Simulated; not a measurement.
# Ru2, a composed functional: a self-consistent calculation at fixed positions

Program: an electronic-structure code (development build), plane waves with its own PAW datasets. The cell is strained, with displaced atoms. It was generated, and needn't be a real material.

## Input

Lengths are in Å, energies in eV and positions fractional. Keys for the starting density, mixing and convergence are left out.

```yaml
crystal:
  lattice:
    - [1.346029, 2.343092, 0.02511]
    - [-1.332787, 2.335447, 0.028616]
    - [-0.005549, 0.049087, 4.26718]
  atoms:
    - { symbol: Ru, position: [0.346058, 0.357018, 0.227116], spin: 2.0 }
    - { symbol: Ru, position: [0.671448, 0.587877, 0.778193], spin: 2.0 }
kpoints:
  mp_grid: { grid: [5, 5, 3], shift: [0, 0, 0] }
magnetization:
  spin_polarized: true
scf:
  occupations: { method: fermi_dirac }
hamiltonian:
  pseudopotentials: { kind: paw }
  xc:
    exchange: hjs_pbesol
    correlation: pbesol
    exx: { coeff: 0.225, omega: 0.202 }
basis:
  ecutwfc: 420
```

## Result

The hybrid ran on the mesh above. Its free energy and density were then corrected to a 8×8×4 mesh, by adding the change that a PBEsol run showed between the two meshes.

- Free energy: -11665.9823 eV per cell, -5832.9912 eV per atom (its zero depends on the PAW datasets)
- Valence electrons: 32
- k-points at the start of the run: 38
- Spin: collinear, with every site's spin moment under 0.01 μB

Electrons near each atom are the smooth valence density's integral over a sphere (radii in Å: Ru 1.40). The spheres may overlap, only waves up to 11 Å⁻¹ are summed, and the values aren't ionic charges.

| Atom | Electrons |
|---|---|
| Ru 1 | 15.62 |
| Ru 2 | 15.62 |

Long-wave Fourier components of the smooth valence density, as its integral over the cell times exp(-iG·r), in electrons:

| h k l | d, Å | Re | Im |
|---|---|---|---|
| 0 0 1 | 4.266 | 3.94 | -0.07 |
| 1 1 0 | 2.339 | -2.50 | -0.30 |
| 1 0 0 | 2.330 | -7.52 | 0.41 |
| 0 1 0 | 2.319 | -10.6 | -1.85 |
| 0 0 2 | 2.133 | -12.0 | 0.40 |
| 1 1 1 | 2.071 | 11.3 | 1.15 |
| 1 0 1 | 2.053 | -11.0 | 0.79 |
| 0 1 1 | 2.049 | -9.13 | -1.44 |
| 1 0 -1 | 2.037 | 8.90 | -0.34 |
| 1 1 -1 | 2.031 | -11.6 | -1.58 |
| 0 1 -1 | 2.026 | 6.08 | 1.17 |
| 1 1 2 | 1.594 | 3.49 | 0.30 |
| 0 1 2 | 1.581 | 3.45 | 0.49 |
| 1 0 2 | 1.581 | 1.57 | -0.14 |

This state isn't known to be the ground state.
